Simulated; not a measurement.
# ITmS4Bi2, PBE: a self-consistent calculation at fixed positions

Program: an electronic-structure code (development build), plane waves with its own PAW datasets. The cell is a known structure type with other elements put in, then strained and with its atoms displaced. It was generated, and needn't be a real material.

## Input

Lengths are in Å, energies in eV and positions fractional. Keys for the starting density, mixing and convergence are left out.

```yaml
crystal:
  lattice:
    - [4.203074, -0.008504, 0.026021]
    - [-0.008504, 4.338995, 0.004229]
    - [0.064021, 0.010404, 10.516526]
  atoms:
    - { symbol: I, position: [0.981756, 0.01128, 0.490522] }
    - { symbol: Tm, position: [0.040579, 0.985605, 0.008383] }
    - { symbol: S, position: [0.478057, 0.014144, 0.877902] }
    - { symbol: S, position: [0.961252, 0.441491, 0.866474] }
    - { symbol: S, position: [0.495539, 0.015027, 0.142254] }
    - { symbol: S, position: [0.000702, 0.472636, 0.130132] }
    - { symbol: Bi, position: [0.487045, 0.477508, 0.750088] }
    - { symbol: Bi, position: [0.510418, 0.476518, 0.25887] }
kpoints:
  mp_grid: { grid: [4, 4, 2], shift: [0.5, 0.5, 0.5] }
magnetization:
  spin_polarized: false
scf:
  occupations: { method: fermi_dirac }
  lower_state_search: "off"
hamiltonian:
  pseudopotentials: { kind: paw }
  xc: pbe
basis:
  ecutwfc: 420
```

## Result

- Free energy: -48825.9894 eV per cell, -6103.2487 eV per atom (its zero depends on the PAW datasets)
- Energy extrapolated to zero smearing: -48825.8154 eV per cell
- Valence electrons: 94
- k-points at the start of the run: 16
- Spin: not polarised

Electrons near each atom are the smooth valence density's integral over a sphere (radii in Å: I 1.40, Tm 1.40, S 1.32, Bi 1.40). The spheres may overlap, only waves up to 11 Å⁻¹ are summed, and the values aren't ionic charges.

| Atom | Electrons |
|---|---|
| I 1 | 15.04 |
| Tm 2 | 21.55 |
| S 3 | 5.72 |
| S 4 | 5.69 |
| S 5 | 5.73 |
| S 6 | 5.70 |
| Bi 7 | 12.94 |
| Bi 8 | 12.92 |

Long-wave Fourier components of the smooth valence density, as its integral over the cell times exp(-iG·r), in electrons:

| h k l | d, Å | Re | Im |
|---|---|---|---|
| 0 0 1 | 10.516 | 20.2 | -2.52 |
| 0 0 2 | 5.258 | 8.86 | 0.99 |
| 0 1 0 | 4.339 | 11.1 | -5.20 |
| 1 0 0 | 4.203 | 9.95 | -3.12 |
| 0 1 1 | 4.014 | 6.95 | -1.23 |
| 0 1 -1 | 4.008 | 5.97 | 2.70 |
| 1 0 1 | 3.919 | 6.69 | -7.16 |
| 1 0 -1 | 3.886 | 4.91 | -4.49 |
| 0 0 3 | 3.505 | -3.49 | -4.04 |
| 0 1 2 | 3.350 | 45.8 | 2.25 |
| 0 1 -2 | 3.343 | 43.8 | 4.57 |
| 1 0 2 | 3.303 | 42.9 | -4.38 |
| 1 0 -2 | 3.263 | 44.7 | -1.34 |
| 1 -1 0 | 3.025 | 29.8 | -5.78 |

This state isn't known to be the ground state.
